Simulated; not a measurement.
# TmN, PBE +U: a self-consistent calculation at fixed positions

Program: an electronic-structure code (development build), plane waves with its own PAW datasets. The cell is a known structure type with other elements put in, at an estimated volume. It was generated, and needn't be a real material.

## Input

Lengths are in Å, energies in eV and positions fractional. Keys for the starting density, mixing and convergence are left out.

```yaml
crystal:
  lattice:
    - [0.0, 2.35647811, 2.35647811]
    - [2.35647811, 0.0, 2.35647811]
    - [2.35647811, 2.35647811, 0.0]
  atoms:
    - { symbol: Tm, position: [0.0, 0.0, 0.0], spin: 2.0 }
    - { symbol: "N", position: [0.5, 0.5, 0.5] }
kpoints:
  mp_grid: { grid: [7, 7, 7], shift: [0.0, 0.0, 0.0] }
magnetization:
  spin_polarized: true
scf:
  occupations: { method: fermi_dirac, width: 0.085 }
hamiltonian:
  pseudopotentials: { kind: paw }
  xc: pbe
  hubbard:
    sites: [{ species: Tm, l: f, u_eff: 7.29 }]
    projectors: all-electron-ortho-atomic
basis:
  ecutwfc: 420
```

## Result

- Free energy: -13297.5898 eV per cell, -6648.7949 eV per atom (its zero depends on the PAW datasets)
- Energy extrapolated to zero smearing: -13297.5882 eV per cell
- Valence electrons: 28
- k-points at the start of the run: 172 (the crystal's symmetry wasn't imposed)
- Spin: collinear
- Total spin moment of the cell: about 2.0 μB

Electrons near each atom are the smooth valence density's integral over a sphere (radii in Å: Tm 1.40, N 1.02). The spheres may overlap, only waves up to 11 Å⁻¹ are summed, and the values aren't ionic charges. The spin moments are the program's own, from other spheres that don't overlap.

| Atom | Electrons | Spin moment, μB |
|---|---|---|
| Tm 1 | 21.11 | 1.98 |
| N 2 | 4.92 | -0.02 |

Eigenvalues of the Hubbard occupation matrices (spin up; spin down):

- Tm 1 4f: 1.00 1.00 1.00 1.00 1.00 1.00 1.00; 0.02 0.02 1.00 1.00 1.00 1.00 1.00

Long-wave Fourier components of the smooth valence density, as its integral over the cell times exp(-iG·r), in electrons:

| h k l | d, Å | Re | Im |
|---|---|---|---|
| 0 0 1 | 2.721 | 11.5 | 0.00 |
| 0 1 0 | 2.721 | 11.5 | 0.00 |
| 1 0 0 | 2.721 | 11.5 | 0.00 |
| 1 1 1 | 2.721 | 11.5 | 0.00 |
| 0 1 1 | 2.357 | 16.0 | 0.00 |
| 1 0 1 | 2.357 | 16.0 | 0.00 |
| 1 1 0 | 2.357 | 16.0 | 0.00 |
| 0 1 -1 | 1.666 | 10.6 | 0.00 |
| 1 0 -1 | 1.666 | 10.6 | 0.00 |
| 1 1 2 | 1.666 | 10.6 | 0.00 |
| 1 -1 0 | 1.666 | 10.6 | 0.00 |
| 1 2 1 | 1.666 | 10.6 | 0.00 |
| 2 1 1 | 1.666 | 10.6 | 0.00 |
| 0 1 2 | 1.421 | 6.51 | 0.00 |

This state isn't known to be the ground state. An open f shell has many self-consistent states, and a run often ends in a higher one.
